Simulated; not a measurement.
# Si4Hf4Pd4, PBE with spin-orbit coupling: a self-consistent calculation at fixed positions

Program: an electronic-structure code (development build), plane waves with its own PAW datasets. The cell is a known structure type with other elements put in, at an estimated volume. It was generated, and needn't be a real material.

## Input

Lengths are in Å, energies in eV and positions fractional. Keys for the starting density, mixing and convergence are left out.

```yaml
crystal:
  lattice:
    - [6.592269, 0.0, 0.0]
    - [0.0, 3.908655, 0.0]
    - [0.0, 0.0, 7.555592]
  atoms:
    - { symbol: Si, position: [0.7573, 0.25, 0.6223] }
    - { symbol: Si, position: [0.7427, 0.75, 0.1223] }
    - { symbol: Si, position: [0.2573, 0.25, 0.8777] }
    - { symbol: Si, position: [0.2427, 0.75, 0.3777] }
    - { symbol: Hf, position: [0.0257, 0.25, 0.1779] }
    - { symbol: Hf, position: [0.4743, 0.75, 0.6779] }
    - { symbol: Hf, position: [0.5257, 0.25, 0.3221] }
    - { symbol: Hf, position: [0.9743, 0.75, 0.8221] }
    - { symbol: Pd, position: [0.1448, 0.25, 0.5631] }
    - { symbol: Pd, position: [0.3552, 0.75, 0.0631] }
    - { symbol: Pd, position: [0.6448, 0.25, 0.9369] }
    - { symbol: Pd, position: [0.8552, 0.75, 0.4369] }
kpoints:
  mp_grid: { grid: [3, 5, 3], shift: [0.0, 0.0, 0.5] }
magnetization:
  noncollinear: true
  spin_orbit: true
scf:
  occupations: { method: fermi_dirac, width: 0.0173 }
hamiltonian:
  pseudopotentials: { kind: paw_fr }
  xc: pbe
basis:
  ecutwfc: 420
```

## Result

- Free energy: -93414.2141 eV per cell, -7784.5178 eV per atom (its zero depends on the PAW datasets)
- Energy extrapolated to zero smearing: -93414.2139 eV per cell
- Valence electrons: 192
- k-points at the start of the run: 12
- Spin: spinor wavefunctions, with every site's spin moment under 0.01 μB

Electrons near each atom are the smooth valence density's integral over a sphere (radii in Å: Si 1.40, Hf 1.40, Pd 1.40). The spheres may overlap, only waves up to 11 Å⁻¹ are summed, and the values aren't ionic charges.

| Atom | Electrons |
|---|---|
| Si 1 | 3.79 |
| Si 2 | 3.79 |
| Si 3 | 3.79 |
| Si 4 | 3.79 |
| Hf 5 | 23.97 |
| Hf 6 | 23.97 |
| Hf 7 | 23.97 |
| Hf 8 | 23.97 |
| Pd 9 | 17.57 |
| Pd 10 | 17.57 |
| Pd 11 | 17.57 |
| Pd 12 | 17.57 |

Long-wave Fourier components of the smooth valence density, as its integral over the cell times exp(-iG·r), in electrons:

| h k l | d, Å | Re | Im |
|---|---|---|---|
| 1 0 1 | 4.967 | 3.38 | 0.00 |
| 1 0 -1 | 4.967 | 3.38 | 0.00 |
| 0 0 2 | 3.778 | -10.5 | 0.00 |
| 0 1 1 | 3.472 | -43.8 | 0.00 |
| 0 1 -1 | 3.472 | 43.8 | 0.00 |
| 2 0 0 | 3.296 | 52.0 | 0.00 |
| 1 0 2 | 3.278 | -31.6 | 0.00 |
| 1 0 -2 | 3.278 | 31.6 | 0.00 |
| 1 1 1 | 3.072 | 26.2 | 0.00 |
| 1 1 -1 | 3.072 | 26.2 | 0.00 |
| 1 -1 1 | 3.072 | -26.2 | 0.00 |
| 1 -1 -1 | 3.072 | -26.2 | 0.00 |
| 2 0 1 | 3.021 | -2.60 | 0.00 |
| 2 0 -1 | 3.021 | 2.60 | 0.00 |

This state isn't known to be the ground state.
